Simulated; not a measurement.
# Si2S2Ni2, ωPBEh: a self-consistent calculation at fixed positions

Program: an electronic-structure code (development build), plane waves with its own PAW datasets. The cell is a known structure type with other elements put in, at an estimated volume. It was generated, and needn't be a real material.

## Input

Lengths are in Å, energies in eV and positions fractional. Keys for the starting density, mixing and convergence are left out.

```yaml
crystal:
  lattice:
    - [3.44117703, 0.0, 0.0]
    - [0.0, 3.44117703, 0.0]
    - [0.0, 0.0, 7.8226203]
  atoms:
    - { symbol: Si, position: [0.0, 0.0, 0.0] }
    - { symbol: Si, position: [0.5, 0.5, 0.0] }
    - { symbol: S, position: [0.0, 0.5, 0.622] }
    - { symbol: S, position: [0.5, 0.0, 0.378] }
    - { symbol: Ni, position: [0.0, 0.5, 0.271], spin: 2.0 }
    - { symbol: Ni, position: [0.5, 0.0, 0.729], spin: 2.0 }
kpoints:
  mp_grid: { grid: [5, 5, 3], shift: [0, 0, 0] }
magnetization:
  spin_polarized: true
scf:
  occupations: { method: fermi_dirac }
hamiltonian:
  pseudopotentials: { kind: paw }
  xc: wpbeh
basis:
  ecutwfc: 420
```

## Result

- Free energy: -14754.7327 eV per cell, -2459.1221 eV per atom (its zero depends on the PAW datasets)
- Energy extrapolated to zero smearing: -14754.6908 eV per cell
- Valence electrons: 56
- k-points at the start of the run: 12
- Spin: collinear
- Total spin moment of the cell: about 2.2 μB

Electrons near each atom are the smooth valence density's integral over a sphere (radii in Å: Si 1.40, S 1.32, Ni 1.38). The spheres may overlap, only waves up to 11 Å⁻¹ are summed, and the values aren't ionic charges. The spin moments are the program's own, from other spheres that don't overlap.

| Atom | Electrons | Spin moment, μB |
|---|---|---|
| Si 1 | 3.46 | 0.07 |
| Si 2 | 3.46 | 0.07 |
| S 3 | 5.19 | -0.01 |
| S 4 | 5.19 | -0.01 |
| Ni 5 | 17.31 | 1.00 |
| Ni 6 | 17.31 | 1.00 |

Long-wave Fourier components of the smooth valence density, as its integral over the cell times exp(-iG·r), in electrons:

| h k l | d, Å | Re | Im |
|---|---|---|---|
| 0 0 1 | 7.823 | -5.61 | 0.00 |
| 0 0 2 | 3.911 | -25.1 | 0.00 |
| 0 1 1 | 3.150 | 0.00 | 23.6 |
| 0 1 -1 | 3.150 | 0.00 | -23.6 |
| 1 0 1 | 3.150 | 0.00 | -23.6 |
| 1 0 -1 | 3.150 | 0.00 | 23.6 |
| 0 0 3 | 2.607 | 13.6 | 0.00 |
| 0 1 2 | 2.584 | 0.00 | -2.68 |
| 0 1 -2 | 2.584 | 0.00 | 2.68 |
| 1 0 2 | 2.584 | 0.00 | 2.68 |
| 1 0 -2 | 2.584 | 0.00 | -2.68 |
| 1 1 0 | 2.433 | -26.7 | 0.00 |
| 1 -1 0 | 2.433 | -26.7 | 0.00 |
| 1 1 1 | 2.324 | 5.60 | 0.00 |

This state isn't known to be the ground state.
